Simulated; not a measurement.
# SnF2N2H4SrPt3Al2, BLYP: a self-consistent calculation at fixed positions

Program: an electronic-structure code (development build), plane waves with its own PAW datasets. The cell is a stack of two films. It was generated, and needn't be a real material.

## Input

Lengths are in Å, energies in eV and positions fractional. Keys for the starting density, mixing and convergence are left out.

```yaml
crystal:
  lattice:
    - [5.571375, -0.001786, -0.002194]
    - [-0.001192, 3.593668, -0.055326]
    - [-0.004558, -0.17229, 11.344848]
  atoms:
    - { symbol: Sn, position: [0.718842, 0.732258, 0.039964] }
    - { symbol: F, position: [0.700579, 0.244059, 0.34743] }
    - { symbol: F, position: [0.03497, 0.740671, 0.136678] }
    - { symbol: "N", position: [0.550473, 0.241781, 0.132629] }
    - { symbol: "N", position: [0.176696, 0.751887, 0.354218] }
    - { symbol: H, position: [0.350176, 0.24089, 0.130126] }
    - { symbol: H, position: [0.376164, 0.740276, 0.35369] }
    - { symbol: H, position: [0.606953, 0.240795, 0.204731] }
    - { symbol: H, position: [0.12113, 0.737379, 0.277164] }
    - { symbol: Sr, position: [0.92566, 0.090712, 0.533216] }
    - { symbol: Pt, position: [0.678837, 0.584269, 0.788777] }
    - { symbol: Pt, position: [0.18091, 0.591697, 0.793885] }
    - { symbol: Pt, position: [0.431242, 0.580182, 0.538335] }
    - { symbol: Al, position: [0.93191, 0.068358, 0.875307] }
    - { symbol: Al, position: [0.437247, 0.080677, 0.706406] }
kpoints:
  mp_grid: { grid: [3, 5, 2], shift: [0.5, 0.0, 0.0] }
magnetization:
  spin_polarized: false
scf:
  occupations: { method: cold, width: 0.0978 }
  lower_state_search: "off"
hamiltonian:
  pseudopotentials: { kind: paw }
  xc: blyp
basis:
  ecutwfc: 420
```

## Result

- Free energy: -50784.7525 eV per cell, -3385.6502 eV per atom (its zero depends on the PAW datasets)
- Energy extrapolated to zero smearing: -50784.7536 eV per cell
- Valence electrons: 112
- k-points at the start of the run: 16
- Spin: not polarised

Electrons near each atom are the smooth valence density's integral over a sphere (radii in Å: Sn 1.40, F 0.96, N 1.02, H 0.66, Sr 1.40, Pt 1.40, Al 1.40). The spheres may overlap, only waves up to 11 Å⁻¹ are summed, and the values aren't ionic charges.

| Atom | Electrons |
|---|---|
| Sn 1 | 12.28 |
| F 2 | 6.64 |
| F 3 | 6.68 |
| N 4 | 5.29 |
| N 5 | 5.10 |
| H 6 | 0.78 |
| H 7 | 0.82 |
| H 8 | 1.28 |
| H 9 | 1.15 |
| Sr 10 | 8.01 |
| Pt 11 | 17.24 |
| Pt 12 | 17.18 |
| Pt 13 | 16.83 |
| Al 14 | 2.56 |
| Al 15 | 2.59 |

Long-wave Fourier components of the smooth valence density, as its integral over the cell times exp(-iG·r), in electrons:

| h k l | d, Å | Re | Im |
|---|---|---|---|
| 0 0 1 | 11.341 | -2.00 | 18.9 |
| 0 0 2 | 5.670 | -4.44 | 0.09 |
| 1 0 0 | 5.571 | -8.64 | 9.07 |
| 1 0 -1 | 5.002 | 2.91 | 15.5 |
| 1 0 1 | 4.999 | 12.0 | 9.69 |
| 1 0 -2 | 3.976 | -7.87 | 0.73 |
| 1 0 2 | 3.973 | -5.21 | 9.94 |
| 0 0 3 | 3.780 | -24.2 | -21.2 |
| 0 1 0 | 3.592 | -26.9 | 24.6 |
| 0 1 -1 | 3.455 | 10.4 | 30.7 |
| 0 1 1 | 3.395 | -10.8 | -10.0 |
| 1 0 -3 | 3.129 | -7.35 | 13.0 |
| 1 0 3 | 3.127 | 7.89 | 7.34 |
| 0 1 -2 | 3.078 | 8.43 | 5.52 |

This state isn't known to be the ground state.
